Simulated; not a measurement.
# S4Nb2Na2, PBE with spin-orbit coupling: a self-consistent calculation at fixed positions

Program: an electronic-structure code (development build), plane waves with its own PAW datasets. The cell is strained, with displaced atoms. It was generated, and needn't be a real material.

## Input

Lengths are in Å, energies in eV and positions fractional. Keys for the starting density, mixing and convergence are left out.

```yaml
crystal:
  lattice:
    - [1.607439, 2.785813, -0.03094]
    - [-1.648686, 2.809627, -0.005929]
    - [-0.107892, -0.091822, 14.431879]
  atoms:
    - { symbol: S, position: [0.3482, 0.367846, 0.146003] }
    - { symbol: S, position: [0.661791, 0.657754, 0.646906] }
    - { symbol: S, position: [0.287685, 0.423643, 0.356913] }
    - { symbol: S, position: [0.678348, 0.600018, 0.839675] }
    - { symbol: Nb, position: [0.03263, 0.975212, 0.23875], spin: 1, spin_axis: [-0.00748, -0.00636, 0.99995] }
    - { symbol: Nb, position: [0.060677, 0.997683, 0.748115], spin: 1, spin_axis: [-0.00748, -0.00636, 0.99995] }
    - { symbol: Na, position: [0.896985, 0.995349, 0.017043] }
    - { symbol: Na, position: [0.988225, 0.927057, 0.494584] }
kpoints:
  mp_grid: { grid: [6, 6, 2], shift: [0.0, 0.5, 0.0] }
magnetization:
  noncollinear: true
  spin_orbit: true
scf:
  occupations: { method: fermi_dirac }
hamiltonian:
  pseudopotentials: { kind: paw_fr }
  xc: pbe
basis:
  ecutwfc: 420
```

## Result

- Free energy: -15693.4272 eV per cell, -1961.6784 eV per atom (its zero depends on the PAW datasets)
- Energy extrapolated to zero smearing: -15693.4123 eV per cell
- Valence electrons: 68
- k-points at the start of the run: 72
- Spin: spinor wavefunctions, with every site's spin moment under 0.01 μB

Electrons near each atom are the smooth valence density's integral over a sphere (radii in Å: S 1.32, Nb 1.40, Na 1.40). The spheres may overlap, only waves up to 11 Å⁻¹ are summed, and the values aren't ionic charges.

| Atom | Electrons |
|---|---|
| S 1 | 5.94 |
| S 2 | 5.74 |
| S 3 | 5.56 |
| S 4 | 5.92 |
| Nb 5 | 11.91 |
| Nb 6 | 12.20 |
| Na 7 | 8.44 |
| Na 8 | 8.42 |

Long-wave Fourier components of the smooth valence density, as the integral over the cell of the density times exp(-iG·r), in electrons:

| h k l | d, Å | Re | Im |
|---|---|---|---|
| 0 0 1 | 14.430 | 0.20 | -0.81 |
| 0 0 2 | 7.215 | -12.6 | -3.34 |
| 0 0 3 | 4.810 | -2.44 | -4.88 |
| 0 0 4 | 3.607 | 18.1 | 0.02 |
| 0 0 5 | 2.886 | 2.33 | -3.93 |
| 0 1 0 | 2.832 | 18.0 | 4.73 |
| 1 1 0 | 2.797 | 20.4 | 4.92 |
| 1 0 0 | 2.796 | 19.5 | 0.70 |
| 0 1 1 | 2.783 | -2.81 | -3.94 |
| 0 1 -1 | 2.776 | 4.95 | -2.96 |
| 1 0 -1 | 2.755 | 3.77 | 4.87 |
| 1 1 -1 | 2.753 | -9.26 | 2.18 |
| 1 1 1 | 2.740 | 9.63 | -0.59 |
| 1 0 1 | 2.735 | -6.11 | 2.07 |

This state isn't known to be the ground state.
